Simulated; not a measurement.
# Mo4B4, r2SCAN0: a self-consistent calculation at fixed positions

Program: an electronic-structure code (development build), plane waves with its own PAW datasets. The cell is strained, with displaced atoms. It was generated, and needn't be a real material.

## Input

Lengths are in Å, energies in eV and positions fractional. Keys for the starting density, mixing and convergence are left out.

```yaml
crystal:
  lattice:
    - [0.002495, 3.114975, 0.007578]
    - [3.122974, 0.002495, 0.003472]
    - [1.553245, 1.538028, -8.528738]
  atoms:
    - { symbol: Mo, position: [0.226953, 0.213184, 0.604371] }
    - { symbol: Mo, position: [0.965105, 0.450868, 0.093717] }
    - { symbol: Mo, position: [0.546119, 0.042594, 0.895199] }
    - { symbol: Mo, position: [0.778807, 0.849068, 0.385728] }
    - { symbol: B, position: [0.273141, 0.321381, 0.285518] }
    - { symbol: B, position: [0.128979, 0.586842, 0.812853] }
    - { symbol: B, position: [0.356097, 0.8433, 0.224683] }
    - { symbol: B, position: [0.707194, 0.621984, 0.706088] }
kpoints:
  mp_grid: { grid: [4, 4, 1], shift: [0, 0, 0] }
magnetization:
  spin_polarized: false
scf:
  occupations: { method: methfessel_paxton, width: 0.0123 }
hamiltonian:
  pseudopotentials: { kind: paw }
  xc: r2scan0
basis:
  ecutwfc: 500
```

## Result

The hybrid ran on the mesh above. Its free energy and density were then corrected to a 6×6×2 mesh, by adding the change that an r2SCAN run showed between the two meshes.

- Free energy: -20493.9015 eV per cell, -2561.7377 eV per atom (its zero depends on the PAW datasets)
- Valence electrons: 68
- k-points at the start of the run: 10
- Spin: not polarised

Electrons near each atom are the smooth valence density's integral over a sphere (radii in Å: Mo 1.40, B 1.15). The spheres may overlap, only waves up to 11 Å⁻¹ are summed, and the values aren't ionic charges.

| Atom | Electrons |
|---|---|
| Mo 1 | 12.91 |
| Mo 2 | 13.05 |
| Mo 3 | 13.13 |
| Mo 4 | 13.19 |
| B 5 | 3.72 |
| B 6 | 3.41 |
| B 7 | 3.68 |
| B 8 | 3.36 |

Long-wave Fourier components of the smooth valence density, as the integral over the cell of the density times exp(-iG·r), in electrons:

| h k l | d, Å | Re | Im |
|---|---|---|---|
| 0 0 1 | 8.534 | 1.12 | -0.11 |
| 0 0 2 | 4.267 | 3.50 | 1.33 |
| 0 1 0 | 3.073 | 4.45 | -4.13 |
| 0 1 1 | 3.071 | 2.08 | 2.70 |
| 1 0 0 | 3.067 | 2.26 | 1.65 |
| 1 0 1 | 3.062 | 5.36 | -4.67 |
| 0 0 3 | 2.845 | 2.59 | 1.04 |
| 0 1 -1 | 2.740 | -10.8 | -5.80 |
| 1 0 -1 | 2.738 | -6.90 | 9.24 |
| 0 1 2 | 2.735 | -10.1 | 11.1 |
| 1 0 2 | 2.727 | -10.5 | -9.62 |
| 0 1 -2 | 2.307 | 10.1 | -14.0 |
| 1 0 -2 | 2.307 | 11.4 | 10.5 |
| 0 1 3 | 2.302 | 9.75 | 9.73 |

This state isn't known to be the ground state.
